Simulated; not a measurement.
# In10Yb2Rh2, PBE: a self-consistent calculation at fixed positions

Program: an electronic-structure code (development build), plane waves with its own PAW datasets. The cell is strained, with displaced atoms. It was generated, and needn't be a real material.

## Input

Lengths are in Å, energies in eV and positions fractional. Keys for the starting density, mixing and convergence are left out.

```yaml
crystal:
  lattice:
    - [9.230101, -0.127066, -0.180728]
    - [-0.063533, 4.693921, 0.110929]
    - [-0.146346, 0.179652, 7.334034]
  atoms:
    - { symbol: In, position: [0.269447, 0.437973, 0.067559] }
    - { symbol: In, position: [0.744549, 0.480052, 0.02321] }
    - { symbol: Yb, position: [0.964862, 0.980899, 0.006971] }
    - { symbol: Yb, position: [0.522648, 0.967827, 0.988528] }
    - { symbol: Rh, position: [0.008443, 0.992993, 0.530732] }
    - { symbol: Rh, position: [0.513781, 0.965645, 0.492989] }
    - { symbol: In, position: [0.239433, 0.055275, 0.282107] }
    - { symbol: In, position: [0.748219, 0.030714, 0.30326] }
    - { symbol: In, position: [0.999855, 0.431174, 0.316307] }
    - { symbol: In, position: [0.457713, 0.516468, 0.289789] }
    - { symbol: In, position: [0.261158, 0.029751, 0.72051] }
    - { symbol: In, position: [0.755714, 0.992401, 0.733721] }
    - { symbol: In, position: [0.981411, 0.551504, 0.611842] }
    - { symbol: In, position: [0.505698, 0.524388, 0.697603] }
kpoints:
  mp_grid: { grid: [2, 4, 3], shift: [0.0, 0.0, 0.5] }
magnetization:
  spin_polarized: false
scf:
  occupations: { method: fermi_dirac }
  lower_state_search: "off"
hamiltonian:
  pseudopotentials: { kind: paw }
  xc: pbe
basis:
  ecutwfc: 420
```

## Result

- Free energy: -96371.0442 eV per cell, -6883.6460 eV per atom (its zero depends on the PAW datasets)
- Energy extrapolated to zero smearing: -96370.9057 eV per cell
- Valence electrons: 212
- k-points at the start of the run: 14
- Spin: not polarised

Electrons near each atom are the smooth valence density's integral over a sphere (radii in Å: In 1.40, Yb 1.40, Rh 1.40). The spheres may overlap, only waves up to 11 Å⁻¹ are summed, and the values aren't ionic charges.

| Atom | Electrons |
|---|---|
| In 1 | 11.85 |
| In 2 | 11.58 |
| Yb 3 | 22.13 |
| Yb 4 | 22.16 |
| Rh 5 | 16.73 |
| Rh 6 | 16.32 |
| In 7 | 11.73 |
| In 8 | 11.60 |
| In 9 | 11.87 |
| In 10 | 11.74 |
| In 11 | 11.46 |
| In 12 | 11.64 |
| In 13 | 12.14 |
| In 14 | 11.57 |

Long-wave Fourier components of the smooth valence density, as its integral over the cell times exp(-iG·r), in electrons:

| h k l | d, Å | Re | Im |
|---|---|---|---|
| 1 0 0 | 9.222 | -1.61 | 7.61 |
| 0 0 1 | 7.324 | 5.64 | -6.31 |
| 1 0 -1 | 5.846 | -1.04 | 9.59 |
| 1 0 1 | 5.630 | -15.3 | 4.83 |
| 0 1 0 | 4.689 | 48.6 | -0.20 |
| 2 0 0 | 4.611 | 43.4 | 8.03 |
| 1 -1 0 | 4.224 | 10.4 | 15.2 |
| 1 1 0 | 4.136 | -4.58 | 1.51 |
| 0 1 1 | 4.036 | -8.57 | 9.19 |
| 2 0 -1 | 3.972 | -18.1 | -0.16 |
| 0 1 -1 | 3.866 | 13.8 | -12.1 |
| 2 0 1 | 3.836 | -13.3 | 10.5 |
| 1 -1 -1 | 3.758 | -2.05 | 1.92 |
| 0 0 2 | 3.662 | 23.4 | -11.1 |

This state isn't known to be the ground state.
